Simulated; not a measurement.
# Na2Ta2Ag2, a composed functional: a self-consistent calculation at fixed positions

Program: an electronic-structure code (development build), plane waves with its own PAW datasets. The cell is a known structure type with other elements put in, at an estimated volume, with no exact symmetry. It was generated, and needn't be a real material.

## Input

Lengths are in Å, energies in eV and positions fractional. Keys for the starting density, mixing and convergence are left out.

```yaml
crystal:
  lattice:
    - [-2.22011416, 3.63019094, 3.77499529]
    - [4.44114941, -0.00081995, 0.00132858]
    - [2.2187717, 3.62924309, -3.77487234]
  atoms:
    - { symbol: Na, position: [0.634122, 0.582945, 0.385879] }
    - { symbol: Na, position: [0.221162, 0.695631, 0.79356] }
    - { symbol: Ta, position: [0.630188, 0.32963, 0.9764] }
    - { symbol: Ta, position: [0.015093, 0.313781, 0.383324] }
    - { symbol: Ag, position: [0.207495, 0.972618, 0.247331] }
    - { symbol: Ag, position: [0.752346, 0.976541, 0.794239] }
kpoints:
  mp_grid: { grid: [4, 5, 4], shift: [0.0, 0.0, 0.0] }
magnetization:
  spin_polarized: false
scf:
  occupations: { method: fermi_dirac }
  lower_state_search: "off"
hamiltonian:
  pseudopotentials: { kind: paw }
  xc: { exchange: rpw86, correlation: pbe }
basis:
  ecutwfc: 420
```

## Result

- Free energy: -38266.4737 eV per cell, -6377.7456 eV per atom (its zero depends on the PAW datasets)
- Energy extrapolated to zero smearing: -38266.3788 eV per cell
- Valence electrons: 82
- k-points at the start of the run: 42
- Spin: not polarised

Electrons near each atom are the smooth valence density's integral over a sphere (radii in Å: Na 1.40, Ta 1.40, Ag 1.40). The spheres may overlap, only waves up to 11 Å⁻¹ are summed, and the values aren't ionic charges.

| Atom | Electrons |
|---|---|
| Na 1 | 8.55 |
| Na 2 | 8.47 |
| Ta 3 | 11.20 |
| Ta 4 | 11.18 |
| Ag 5 | 18.36 |
| Ag 6 | 18.44 |

Long-wave Fourier components of the smooth valence density, as its integral over the cell times exp(-iG·r), in electrons:

| h k l | d, Å | Re | Im |
|---|---|---|---|
| 1 0 0 | 5.233 | 3.90 | 5.22 |
| 0 0 1 | 5.233 | 3.45 | -3.57 |
| 0 1 0 | 3.829 | 12.9 | 0.30 |
| 1 -1 -1 | 3.827 | 17.4 | 1.47 |
| 1 -1 0 | 3.789 | -1.76 | -1.24 |
| 0 1 1 | 3.788 | -1.17 | 1.10 |
| 1 0 -1 | 3.776 | 11.4 | 9.62 |
| 1 0 1 | 3.630 | -25.5 | -1.24 |
| 0 1 -1 | 2.675 | 11.9 | -3.65 |
| 1 1 0 | 2.675 | 13.0 | -5.69 |
| 2 -1 -1 | 2.674 | 9.48 | -6.93 |
| 1 -1 -2 | 2.673 | 10.3 | -5.39 |
| 1 -1 1 | 2.635 | -26.1 | -12.7 |
| 2 -1 0 | 2.634 | -20.4 | 17.6 |

This state isn't known to be the ground state.
